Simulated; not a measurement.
# B2V, PBEsol with spin-orbit coupling: a self-consistent calculation at fixed positions

Program: an electronic-structure code (development build), plane waves with its own PAW datasets. The cell is a known structure type with other elements put in, then strained and with its atoms displaced. It was generated, and needn't be a real material.

## Input

Lengths are in Å, energies in eV and positions fractional. Keys for the starting density, mixing and convergence are left out.

```yaml
crystal:
  lattice:
    - [1.394721, 2.41761, 0.013465]
    - [-1.417984, 2.431041, -0.003895]
    - [0.021802, 0.006939, 3.626396]
  atoms:
    - { symbol: B, position: [0.359217, 0.363596, 0.49947] }
    - { symbol: B, position: [0.700195, 0.651842, 0.485161] }
    - { symbol: V, position: [0.97838, 0.029633, 0.006635], spin: 2, spin_axis: [0.00601, 0.00191, 0.99998] }
kpoints:
  mp_grid: { grid: [7, 7, 5], shift: [0.5, 0.0, 0.0] }
magnetization:
  noncollinear: true
  spin_orbit: true
scf:
  occupations: { method: fermi_dirac, width: 0.0293 }
hamiltonian:
  pseudopotentials: { kind: paw_fr }
  xc: pbesol
basis:
  ecutwfc: 420
```

## Result

- Free energy: -3191.7506 eV per cell, -1063.9169 eV per atom (its zero depends on the PAW datasets)
- Energy extrapolated to zero smearing: -3191.7482 eV per cell
- Valence electrons: 19
- k-points at the start of the run: 245
- Spin: spinor wavefunctions, with every site's spin moment under 0.01 μB

Electrons near each atom are the smooth valence density's integral over a sphere (radii in Å: B 1.15, V 1.40). The spheres may overlap, only waves up to 11 Å⁻¹ are summed, and the values aren't ionic charges.

| Atom | Electrons |
|---|---|
| B 1 | 3.72 |
| B 2 | 3.72 |
| V 3 | 12.52 |

Long-wave Fourier components of the smooth valence density, as the integral over the cell of the density times exp(-iG·r), in electrons:

| h k l | d, Å | Re | Im |
|---|---|---|---|
| 0 0 1 | 3.626 | 5.79 | -0.59 |
| 0 1 0 | 2.443 | 5.60 | -1.24 |
| 1 1 0 | 2.424 | 6.20 | -0.17 |
| 1 0 0 | 2.423 | 5.94 | 1.13 |
| 0 1 -1 | 2.034 | 6.46 | -0.90 |
| 1 0 1 | 2.026 | 6.32 | 0.45 |
| 1 1 1 | 2.019 | 6.05 | -0.60 |
| 0 1 1 | 2.018 | 6.37 | -1.29 |
| 1 1 -1 | 2.012 | 6.12 | -0.18 |
| 1 0 -1 | 2.003 | 6.03 | 0.88 |
| 0 0 2 | 1.813 | 5.83 | -0.33 |
| 0 1 -2 | 1.462 | 3.42 | -0.34 |
| 1 0 2 | 1.460 | 3.47 | 0.18 |
| 1 1 2 | 1.455 | 3.48 | -0.47 |

This state isn't known to be the ground state.
